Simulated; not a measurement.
# ZnCe, PBE: a self-consistent calculation at fixed positions

Program: an electronic-structure code (development build), plane waves with its own PAW datasets. The cell is a known structure type with other elements put in, at an estimated volume. It was generated, and needn't be a real material.

## Input

Lengths are in Å, energies in eV and positions fractional. Keys for the starting density, mixing and convergence are left out.

```yaml
crystal:
  lattice:
    - [3.578238, 0.0, 0.0]
    - [0.0, 3.578238, 0.0]
    - [0.0, 0.0, 3.578238]
  atoms:
    - { symbol: Zn, position: [0.0, 0.0, 0.0] }
    - { symbol: Ce, position: [0.5, 0.5, 0.5] }
kpoints:
  mp_grid: { grid: [5, 5, 5], shift: [0.0, 0.0, 0.0] }
magnetization:
  spin_polarized: false
scf:
  occupations: { method: fermi_dirac }
  lower_state_search: "off"
hamiltonian:
  pseudopotentials: { kind: paw }
  xc: pbe
basis:
  ecutwfc: 420
```

## Result

- Free energy: -9895.0732 eV per cell, -4947.5366 eV per atom (its zero depends on the PAW datasets)
- Energy extrapolated to zero smearing: -9894.9716 eV per cell
- Valence electrons: 24
- k-points at the start of the run: 10
- Spin: not polarised

Electrons near each atom are the smooth valence density's integral over a sphere (radii in Å: Zn 1.40, Ce 1.40). The spheres may overlap, only waves up to 11 Å⁻¹ are summed, and the values aren't ionic charges.

| Atom | Electrons |
|---|---|
| Zn 1 | 11.29 |
| Ce 2 | 9.46 |

Long-wave Fourier components of the smooth valence density, as its integral over the cell times exp(-iG·r), in electrons:

| h k l | d, Å | Re | Im |
|---|---|---|---|
| 0 0 1 | 3.578 | 3.35 | 0.00 |
| 0 1 0 | 3.578 | 3.35 | 0.00 |
| 1 0 0 | 3.578 | 3.35 | 0.00 |
| 0 1 1 | 2.530 | 10.8 | 0.00 |
| 0 1 -1 | 2.530 | 10.8 | 0.00 |
| 1 0 1 | 2.530 | 10.8 | 0.00 |
| 1 0 -1 | 2.530 | 10.8 | 0.00 |
| 1 1 0 | 2.530 | 10.8 | 0.00 |
| 1 -1 0 | 2.530 | 10.8 | 0.00 |
| 1 1 1 | 2.066 | 4.66 | 0.00 |
| 1 1 -1 | 2.066 | 4.66 | 0.00 |
| 1 -1 1 | 2.066 | 4.66 | 0.00 |
| 1 -1 -1 | 2.066 | 4.66 | 0.00 |
| 0 0 2 | 1.789 | 6.56 | 0.00 |

This state isn't known to be the ground state.
